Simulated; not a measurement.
# PrAg2Si2, r2SCAN: a self-consistent calculation at fixed positions

Program: an electronic-structure code (development build), plane waves with its own PAW datasets. The cell matches entry 1509706 of the Crystallography Open Database, at 0.975 times its volume per atom.

## Input

Lengths are in Å, energies in eV and positions fractional. Keys for the starting density, mixing and convergence are left out.

```yaml
crystal:
  lattice:
    - [0.0, 4.199942, 0.0]
    - [4.199942, 0.0, 0.0]
    - [2.099971, 2.099971, -5.295795]
  atoms:
    - { symbol: Pr, position: [0.0, 0.0, 0.0] }
    - { symbol: Ag, position: [0.75, 0.25, 0.5] }
    - { symbol: Ag, position: [0.25, 0.75, 0.5] }
    - { symbol: Si, position: [0.378, 0.378, 0.244] }
    - { symbol: Si, position: [0.622, 0.622, 0.756] }
kpoints:
  mp_grid: { grid: [5, 5, 4], shift: [0.0, 0.0, 0.5] }
magnetization:
  spin_polarized: false
scf:
  occupations: { method: fermi_dirac }
  lower_state_search: standard
hamiltonian:
  pseudopotentials: { kind: paw }
  xc: r2scan
basis:
  ecutwfc: 500
```

## Result

- Free energy: -23435.2603 eV per cell, -4687.0521 eV per atom (its zero depends on the PAW datasets)
- Energy extrapolated to zero smearing: -23435.0910 eV per cell
- Valence electrons: 59
- k-points at the start of the run: 30
- Spin: not polarised

Electrons near each atom are the smooth valence density's integral over a sphere (radii in Å: Pr 1.40, Ag 1.40, Si 1.40). The spheres may overlap, only waves up to 11 Å⁻¹ are summed, and the values aren't ionic charges.

| Atom | Electrons |
|---|---|
| Pr 1 | 10.36 |
| Ag 2 | 18.41 |
| Ag 3 | 18.41 |
| Si 4 | 3.52 |
| Si 5 | 3.52 |

Long-wave Fourier components of the smooth valence density, as its integral over the cell times exp(-iG·r), in electrons:

| h k l | d, Å | Re | Im |
|---|---|---|---|
| 0 0 1 | 5.296 | -23.1 | 0.00 |
| 0 1 0 | 3.904 | 4.81 | 0.00 |
| 0 1 1 | 3.904 | 4.81 | 0.00 |
| 1 0 0 | 3.904 | 4.81 | 0.00 |
| 1 0 1 | 3.904 | 4.81 | 0.00 |
| 1 1 1 | 2.970 | -17.6 | 0.00 |
| 1 -1 0 | 2.970 | -17.6 | 0.00 |
| 0 1 2 | 2.703 | 5.71 | 0.00 |
| 0 1 -1 | 2.703 | 5.72 | 0.00 |
| 1 0 2 | 2.703 | 5.71 | 0.00 |
| 1 0 -1 | 2.703 | 5.72 | 0.00 |
| 0 0 2 | 2.648 | 25.9 | 0.00 |
| 1 1 0 | 2.590 | 26.8 | 0.00 |
| 1 1 2 | 2.590 | 26.8 | 0.00 |

This state isn't known to be the ground state.
